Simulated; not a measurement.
# Os2Mo6, r2SCAN: a self-consistent calculation at fixed positions

Program: an electronic-structure code (development build), plane waves with its own PAW datasets. The cell is strained, with displaced atoms. It was generated, and needn't be a real material.

## Input

Lengths are in Å, energies in eV and positions fractional. Keys for the starting density, mixing and convergence are left out.

```yaml
crystal:
  lattice:
    - [4.953463, -0.00253, -0.006905]
    - [-0.00253, 4.954416, 0.011103]
    - [-0.006905, 0.011103, 4.948117]
  atoms:
    - { symbol: Os, position: [0.007679, 0.012797, 0.001095] }
    - { symbol: Os, position: [0.508355, 0.493704, 0.49891] }
    - { symbol: Mo, position: [0.243469, 0.993021, 0.50481] }
    - { symbol: Mo, position: [0.511941, 0.762688, 0.996424] }
    - { symbol: Mo, position: [0.736332, 0.997809, 0.499238] }
    - { symbol: Mo, position: [0.502531, 0.247072, 0.000923] }
    - { symbol: Mo, position: [0.976767, 0.502346, 0.759181] }
    - { symbol: Mo, position: [0.001645, 0.490048, 0.248594] }
kpoints:
  mp_grid: { grid: [4, 4, 4], shift: [0.0, 0.5, 0.0] }
magnetization:
  spin_polarized: false
scf:
  occupations: { method: methfessel_paxton, width: 0.0519 }
  lower_state_search: "off"
hamiltonian:
  pseudopotentials: { kind: paw }
  xc: r2scan
basis:
  ecutwfc: 500
```

## Result

- Free energy: -52600.4392 eV per cell, -6575.0549 eV per atom (its zero depends on the PAW datasets)
- Energy extrapolated to zero smearing: -52600.4392 eV per cell
- Valence electrons: 116
- k-points at the start of the run: 32
- Spin: not polarised

Electrons near each atom are the smooth valence density's integral over a sphere (radii in Å: Os 1.40, Mo 1.40). The spheres may overlap, only waves up to 11 Å⁻¹ are summed, and the values aren't ionic charges.

| Atom | Electrons |
|---|---|
| Os 1 | 15.13 |
| Os 2 | 15.10 |
| Mo 3 | 12.93 |
| Mo 4 | 12.95 |
| Mo 5 | 12.97 |
| Mo 6 | 12.99 |
| Mo 7 | 12.97 |
| Mo 8 | 12.95 |

Long-wave Fourier components of the smooth valence density, as its integral over the cell times exp(-iG·r), in electrons:

| h k l | d, Å | Re | Im |
|---|---|---|---|
| 0 1 0 | 4.954 | 1.07 | -1.46 |
| 1 0 0 | 4.953 | -0.58 | 2.53 |
| 0 0 1 | 4.948 | 0.74 | 0.27 |
| 0 1 1 | 3.509 | 2.40 | -0.73 |
| 1 0 -1 | 3.506 | 5.22 | 0.10 |
| 1 -1 0 | 3.505 | 2.15 | -1.43 |
| 1 1 0 | 3.501 | 1.54 | -3.05 |
| 1 0 1 | 3.496 | 3.02 | -0.39 |
| 0 1 -1 | 3.493 | 4.31 | -1.20 |
| 1 -1 -1 | 2.867 | -1.97 | 1.05 |
| 1 1 1 | 2.860 | -0.58 | -1.03 |
| 1 1 -1 | 2.856 | -2.65 | -0.92 |
| 1 -1 1 | 2.853 | 1.55 | 0.99 |
| 0 2 0 | 2.477 | 26.6 | 1.45 |

This state isn't known to be the ground state.
